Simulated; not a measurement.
# KV4P3, PBE +U with spin-orbit coupling: a self-consistent calculation at fixed positions

Program: an electronic-structure code (development build), plane waves with its own PAW datasets. The cell is a known structure type with other elements put in, at an estimated volume. It was generated, and needn't be a real material.

## Input

Lengths are in Å, energies in eV and positions fractional. Keys for the starting density, mixing and convergence are left out.

```yaml
crystal:
  lattice:
    - [4.026429, 0.0, 0.0]
    - [-2.013214, 3.48699, 0.0]
    - [0.0, -2.324657, 11.341234]
  atoms:
    - { symbol: K, position: [0.5, 0.0, 0.5] }
    - { symbol: V, position: [0.30324, 0.60648, 0.90972], spin: 2, spin_axis: [0.0, -0.2008, 0.97963] }
    - { symbol: V, position: [0.69676, 0.39352, 0.09028], spin: 2, spin_axis: [0.0, -0.2008, 0.97963] }
    - { symbol: V, position: [0.08656, 0.17312, 0.25968], spin: 2, spin_axis: [0.0, -0.2008, 0.97963] }
    - { symbol: V, position: [0.91344, 0.82688, 0.74032], spin: 2, spin_axis: [0.0, -0.2008, 0.97963] }
    - { symbol: P, position: [0.23407, 0.46814, 0.70221] }
    - { symbol: P, position: [0.76593, 0.53186, 0.29779] }
    - { symbol: P, position: [0.0, 0.0, 0.0] }
kpoints:
  mp_grid: { grid: [5, 5, 2], shift: [0.0, 0.5, 0.0] }
magnetization:
  noncollinear: true
  spin_orbit: true
scf:
  occupations: { method: fermi_dirac }
hamiltonian:
  pseudopotentials: { kind: paw_fr }
  xc: pbe
  hubbard:
    projectors: all-electron-ortho-atomic
    sites: [{ species: V, l: d, u_eff: 3.25 }]
basis:
  ecutwfc: 420
```

## Result

- Free energy: -15447.0289 eV per cell, -1930.8786 eV per atom (its zero depends on the PAW datasets)
- Energy extrapolated to zero smearing: -15447.0087 eV per cell
- Valence electrons: 76
- k-points at the start of the run: 50 (the crystal's symmetry wasn't imposed)
- Spin: spinor wavefunctions
- Total spin moment of the cell: about (0.0, -0.2, 12.0) μB

Electrons near each atom are the smooth valence density's integral over a sphere (radii in Å: K 1.40, V 1.40, P 1.39). The spheres may overlap, only waves up to 11 Å⁻¹ are summed, and the values aren't ionic charges. The spin moments are the program's own, under a smooth weight round each atom that overlaps its neighbours', so an atom can show some of a neighbour's spin and they needn't add up to the total.

| Atom | Electrons | Spin moment (x, y, z), μB |
|---|---|---|
| K 1 | 7.89 | 0.00, 0.00, 0.03 |
| V 2 | 12.16 | 0.00, -0.04, 2.50 |
| V 3 | 12.16 | 0.00, -0.04, 2.50 |
| V 4 | 12.19 | 0.00, -0.04, 2.38 |
| V 5 | 12.19 | 0.00, -0.04, 2.38 |
| P 6 | 4.91 | 0.00, 0.00, -0.06 |
| P 7 | 4.91 | 0.00, 0.00, -0.06 |
| P 8 | 4.77 | 0.00, 0.00, -0.08 |

Eigenvalues of the Hubbard occupation matrices (spin and orbital together):

- V 2 3d: 0.04 0.04 0.08 0.08 0.08 0.47 0.60 0.80 0.83 0.85
- V 3 3d: 0.04 0.04 0.08 0.08 0.08 0.47 0.60 0.80 0.83 0.85
- V 4 3d: 0.04 0.04 0.06 0.12 0.13 0.25 0.71 0.78 0.83 0.89
- V 5 3d: 0.04 0.04 0.06 0.12 0.13 0.25 0.71 0.78 0.83 0.89

Long-wave Fourier components of the smooth valence density, as its integral over the cell times exp(-iG·r), in electrons:

| h k l | d, Å | Re | Im |
|---|---|---|---|
| 0 0 1 | 11.341 | 13.0 | 0.00 |
| 0 0 2 | 5.671 | -8.04 | 0.00 |
| 0 0 3 | 3.780 | 2.05 | 0.00 |
| 1 0 0 | 3.469 | 6.84 | -0.05 |
| 0 1 -1 | 3.469 | 6.84 | 0.00 |
| 1 -1 0 | 3.469 | 6.84 | -0.05 |
| 0 1 0 | 3.416 | -2.55 | 0.00 |
| 1 0 -1 | 3.416 | -2.54 | -0.01 |
| 1 -1 1 | 3.416 | -2.54 | -0.01 |
| 1 0 1 | 3.226 | 5.54 | 0.01 |
| 1 -1 -1 | 3.226 | 5.54 | 0.01 |
| 0 1 -2 | 3.226 | 5.55 | 0.00 |
| 0 1 1 | 3.103 | -34.1 | 0.00 |
| 1 0 -2 | 3.103 | -34.1 | 0.04 |

This state isn't known to be the ground state.
